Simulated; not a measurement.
# SbRb2Cl6, a composed functional: a self-consistent calculation at fixed positions

Program: an electronic-structure code (development build), plane waves with its own PAW datasets. The cell is a known structure type with other elements put in, then strained and with its atoms displaced. It was generated, and needn't be a real material.

## Input

Lengths are in Å, energies in eV and positions fractional. Keys for the starting density, mixing and convergence are left out.

```yaml
crystal:
  lattice:
    - [0.019975, 5.01691, 5.060615]
    - [5.13761, -0.045043, 5.125633]
    - [4.958023, 4.902341, 0.134544]
  atoms:
    - { symbol: Sb, position: [0.002087, 0.007149, 0.991483] }
    - { symbol: Rb, position: [0.238716, 0.256611, 0.253404] }
    - { symbol: Rb, position: [0.748591, 0.745711, 0.75906] }
    - { symbol: Cl, position: [0.760758, 0.247398, 0.23644] }
    - { symbol: Cl, position: [0.247892, 0.762336, 0.236364] }
    - { symbol: Cl, position: [0.228082, 0.78231, 0.758013] }
    - { symbol: Cl, position: [0.765647, 0.236429, 0.760459] }
    - { symbol: Cl, position: [0.236996, 0.247977, 0.760551] }
    - { symbol: Cl, position: [0.771849, 0.749458, 0.239697] }
kpoints:
  mp_grid: { grid: [3, 3, 3], shift: [0.0, 0.0, 0.0] }
magnetization:
  spin_polarized: false
scf:
  occupations: { method: tetrahedron }
  lower_state_search: "off"
hamiltonian:
  pseudopotentials: { kind: paw }
  xc: { exchange: r2scan, correlation: pbesol }
basis:
  ecutwfc: 500
```

## Result

- Free energy: -19610.7291 eV per cell, -2178.9699 eV per atom (its zero depends on the PAW datasets)
- Valence electrons: 75
- k-points at the start of the run: 14
- Spin: not polarised

Electrons near each atom are the smooth valence density's integral over a sphere (radii in Å: Sb 1.40, Rb 1.40, Cl 1.28). The spheres may overlap, only waves up to 11 Å⁻¹ are summed, and the values aren't ionic charges.

| Atom | Electrons |
|---|---|
| Sb 1 | 13.27 |
| Rb 2 | 7.46 |
| Rb 3 | 7.45 |
| Cl 4 | 6.28 |
| Cl 5 | 6.28 |
| Cl 6 | 6.34 |
| Cl 7 | 6.33 |
| Cl 8 | 6.30 |
| Cl 9 | 6.28 |

Long-wave Fourier components of the smooth valence density, as its integral over the cell times exp(-iG·r), in electrons:

| h k l | d, Å | Re | Im |
|---|---|---|---|
| 0 1 0 | 5.900 | 14.3 | -0.65 |
| 1 1 1 | 5.830 | 14.3 | -0.18 |
| 1 0 0 | 5.801 | 16.0 | -0.14 |
| 0 0 1 | 5.626 | 14.9 | 0.57 |
| 0 1 1 | 5.033 | 10.1 | 1.77 |
| 1 1 0 | 5.022 | 9.91 | -1.97 |
| 1 0 1 | 4.980 | 9.94 | 1.09 |
| 1 2 1 | 3.628 | 11.5 | 0.42 |
| 1 -1 0 | 3.598 | 11.6 | -0.21 |
| 2 1 1 | 3.563 | 11.4 | 1.14 |
| 0 1 -1 | 3.510 | 11.1 | -1.61 |
| 1 0 -1 | 3.486 | 11.3 | -0.23 |
| 1 1 2 | 3.484 | 11.2 | 0.19 |
| 0 2 1 | 3.089 | 7.51 | 0.04 |

This state isn't known to be the ground state.
